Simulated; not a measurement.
# Hg4Cl4, PBEsol: a self-consistent calculation at fixed positions

Program: an electronic-structure code (development build), plane waves with its own PAW datasets. The cell is a known structure type with other elements put in, then strained and with its atoms displaced. It was generated, and needn't be a real material.

## Input

Lengths are in Å, energies in eV and positions fractional. Keys for the starting density, mixing and convergence are left out.

```yaml
crystal:
  lattice:
    - [-3.668569, 3.492465, 4.575339]
    - [3.481727, -3.650305, 4.553584]
    - [3.578695, 3.560431, -4.693736]
  atoms:
    - { symbol: Hg, position: [0.972355, 0.995192, 0.966745] }
    - { symbol: Hg, position: [0.00056, 0.505172, 0.010538] }
    - { symbol: Hg, position: [0.499625, 0.002419, 0.500423] }
    - { symbol: Hg, position: [0.024904, 0.014454, 0.519331] }
    - { symbol: Cl, position: [0.432739, 0.180487, 0.253844] }
    - { symbol: Cl, position: [0.195688, 0.431967, 0.747025] }
    - { symbol: Cl, position: [0.577264, 0.815525, 0.736342] }
    - { symbol: Cl, position: [0.822034, 0.568978, 0.24098] }
kpoints:
  mp_grid: { grid: [4, 4, 4], shift: [0.0, 0.0, 0.5] }
magnetization:
  spin_polarized: false
scf:
  occupations: { method: fermi_dirac, width: 0.0361 }
  lower_state_search: "off"
hamiltonian:
  pseudopotentials: { kind: paw }
  xc: pbesol
basis:
  ecutwfc: 420
```

## Result

- Free energy: -58914.0552 eV per cell, -7364.2569 eV per atom (its zero depends on the PAW datasets)
- Energy extrapolated to zero smearing: -58914.0447 eV per cell
- Valence electrons: 108
- k-points at the start of the run: 32
- Spin: not polarised

Electrons near each atom are the smooth valence density's integral over a sphere (radii in Å: Hg 1.40, Cl 1.28). The spheres may overlap, only waves up to 11 Å⁻¹ are summed, and the values aren't ionic charges.

| Atom | Electrons |
|---|---|
| Hg 1 | 18.66 |
| Hg 2 | 18.59 |
| Hg 3 | 18.60 |
| Hg 4 | 18.59 |
| Cl 5 | 6.19 |
| Cl 6 | 6.23 |
| Cl 7 | 6.38 |
| Cl 8 | 6.25 |

Long-wave Fourier components of the smooth valence density, as the integral over the cell of the density times exp(-iG·r), in electrons:

| h k l | d, Å | Re | Im |
|---|---|---|---|
| 1 0 -1 | 5.694 | 29.5 | 1.74 |
| 0 1 -1 | 5.673 | -29.5 | -3.92 |
| 1 0 0 | 5.485 | 27.7 | 0.20 |
| 0 1 0 | 5.472 | 28.2 | -0.70 |
| 1 -1 0 | 5.053 | 0.41 | 0.45 |
| 0 0 1 | 4.921 | -0.65 | 4.34 |
| 1 1 -1 | 4.560 | 0.80 | 0.89 |
| 1 -1 -1 | 3.527 | 17.0 | -4.13 |
| 1 -1 1 | 3.524 | -17.6 | 8.46 |
| 1 1 -2 | 3.437 | 12.5 | -5.61 |
| 2 0 -1 | 3.393 | -12.3 | 6.64 |
| 0 2 -1 | 3.378 | 12.4 | -1.16 |
| 1 1 0 | 3.260 | -12.4 | 0.52 |
| 2 -1 -1 | 3.030 | -28.4 | 1.45 |

This state isn't known to be the ground state.
